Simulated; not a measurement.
# SeO2Yb2, PBE: a self-consistent calculation at fixed positions

Program: an electronic-structure code (development build), plane waves with its own PAW datasets. The cell is strained, with displaced atoms. It was generated, and needn't be a real material.

## Input

Lengths are in Å, energies in eV and positions fractional. Keys for the starting density, mixing and convergence are left out.

```yaml
crystal:
  lattice:
    - [1.847165, 3.204783, 0.00827]
    - [-1.862975, 3.21391, 0.036735]
    - [-0.050687, 0.046268, 6.558303]
  atoms:
    - { symbol: Se, position: [0.031871, 0.981194, 0.022833] }
    - { symbol: O, position: [0.339868, 0.347957, 0.609479] }
    - { symbol: O, position: [0.649267, 0.664614, 0.346234] }
    - { symbol: Yb, position: [0.33235, 0.318404, 0.293033] }
    - { symbol: Yb, position: [0.649842, 0.694762, 0.69533] }
kpoints:
  mp_grid: { grid: [6, 6, 3], shift: [0.0, 0.5, 0.5] }
magnetization:
  spin_polarized: false
scf:
  occupations: { method: fermi_dirac }
  lower_state_search: "off"
hamiltonian:
  pseudopotentials: { kind: paw }
  xc: pbe
basis:
  ecutwfc: 420
```

## Result

- Free energy: -34201.0897 eV per cell, -6840.2179 eV per atom (its zero depends on the PAW datasets)
- Energy extrapolated to zero smearing: -34200.8943 eV per cell
- Valence electrons: 76
- k-points at the start of the run: 54
- Spin: not polarised

Electrons near each atom are the smooth valence density's integral over a sphere (radii in Å: Se 1.40, O 0.95, Yb 1.40). The spheres may overlap, only waves up to 11 Å⁻¹ are summed, and the values aren't ionic charges.

| Atom | Electrons |
|---|---|
| Se 1 | 15.17 |
| O 2 | 5.78 |
| O 3 | 5.76 |
| Yb 4 | 22.47 |
| Yb 5 | 22.22 |

Long-wave Fourier components of the smooth valence density, as its integral over the cell times exp(-iG·r), in electrons:

| h k l | d, Å | Re | Im |
|---|---|---|---|
| 0 0 1 | 6.557 | -6.23 | -3.68 |
| 0 0 2 | 3.279 | -17.8 | -5.54 |
| 0 1 0 | 3.219 | -6.80 | 2.08 |
| 1 1 0 | 3.209 | -11.9 | -1.19 |
| 1 0 0 | 3.205 | -12.7 | -3.50 |
| 0 1 1 | 2.913 | -5.21 | 0.71 |
| 1 1 1 | 2.898 | 37.4 | -1.31 |
| 1 0 -1 | 2.887 | 39.6 | 0.21 |
| 1 0 1 | 2.873 | -1.59 | -3.99 |
| 1 1 -1 | 2.867 | -0.58 | -0.10 |
| 0 1 -1 | 2.866 | 39.8 | 0.64 |
| 0 1 2 | 2.321 | 26.1 | -2.14 |
| 1 1 2 | 2.310 | 14.8 | -1.32 |
| 1 0 -2 | 2.299 | 13.8 | -0.76 |

This state isn't known to be the ground state.
